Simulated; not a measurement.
# Ga2H2Sn2Ba2, r2SCAN: a self-consistent calculation at fixed positions

Program: an electronic-structure code (development build), plane waves with its own PAW datasets. The cell is strained, with displaced atoms. It was generated, and needn't be a real material.

## Input

Lengths are in Å, energies in eV and positions fractional. Keys for the starting density, mixing and convergence are left out.

```yaml
crystal:
  lattice:
    - [4.651286, 0.017268, -5.418904]
    - [-2.260261, 3.96681, 0.042673]
    - [4.608123, 0.108804, 5.382378]
  atoms:
    - { symbol: Ga, position: [0.040043, 0.343686, 0.615767] }
    - { symbol: Ga, position: [0.528698, 0.364829, 0.135279] }
    - { symbol: H, position: [0.372907, 0.317344, 0.298452] }
    - { symbol: H, position: [0.87978, 0.353492, 0.791142] }
    - { symbol: Sn, position: [0.425304, 0.67541, 0.890877] }
    - { symbol: Sn, position: [0.945192, 0.669044, 0.401243] }
    - { symbol: Ba, position: [0.0172, 0.038087, 0.996079] }
    - { symbol: Ba, position: [0.496749, 0.993662, 0.49633] }
kpoints:
  mp_grid: { grid: [3, 5, 3], shift: [0.0, 0.5, 0.5] }
magnetization:
  spin_polarized: false
scf:
  occupations: { method: fermi_dirac }
  lower_state_search: "off"
hamiltonian:
  pseudopotentials: { kind: paw }
  xc: r2scan
basis:
  ecutwfc: 500
```

## Result

- Free energy: -31623.3233 eV per cell, -3952.9154 eV per atom (its zero depends on the PAW datasets)
- Energy extrapolated to zero smearing: -31623.3230 eV per cell
- Valence electrons: 76
- k-points at the start of the run: 23
- Spin: not polarised

Electrons near each atom are the smooth valence density's integral over a sphere (radii in Å: Ga 1.40, H 0.66, Sn 1.40, Ba 1.40). The spheres may overlap, only waves up to 11 Å⁻¹ are summed, and the values aren't ionic charges.

| Atom | Electrons |
|---|---|
| Ga 1 | 12.08 |
| Ga 2 | 12.03 |
| H 3 | 0.68 |
| H 4 | 0.65 |
| Sn 5 | 12.32 |
| Sn 6 | 12.33 |
| Ba 7 | 7.35 |
| Ba 8 | 7.34 |

Long-wave Fourier components of the smooth valence density, as the integral over the cell of the density times exp(-iG·r), in electrons:

| h k l | d, Å | Re | Im |
|---|---|---|---|
| 0 0 1 | 6.488 | -1.52 | -0.35 |
| 1 0 0 | 6.479 | 0.42 | -3.22 |
| 1 0 -1 | 5.400 | -26.4 | -8.42 |
| 1 -1 0 | 4.233 | 0.15 | 1.73 |
| 0 1 -1 | 4.177 | 0.82 | -1.46 |
| 1 0 1 | 4.054 | -11.6 | 1.15 |
| 0 1 0 | 3.997 | -12.9 | -1.00 |
| 1 -1 1 | 3.959 | -8.75 | -3.21 |
| 1 0 -2 | 3.292 | 2.82 | -1.10 |
| 2 0 -1 | 3.288 | -1.24 | 2.84 |
| 0 0 2 | 3.244 | 10.8 | -0.75 |
| 2 0 0 | 3.240 | 36.8 | 5.45 |
| 1 -1 -1 | 3.239 | 37.0 | 8.35 |
| 2 -1 0 | 3.216 | 7.61 | 1.24 |

This state isn't known to be the ground state.
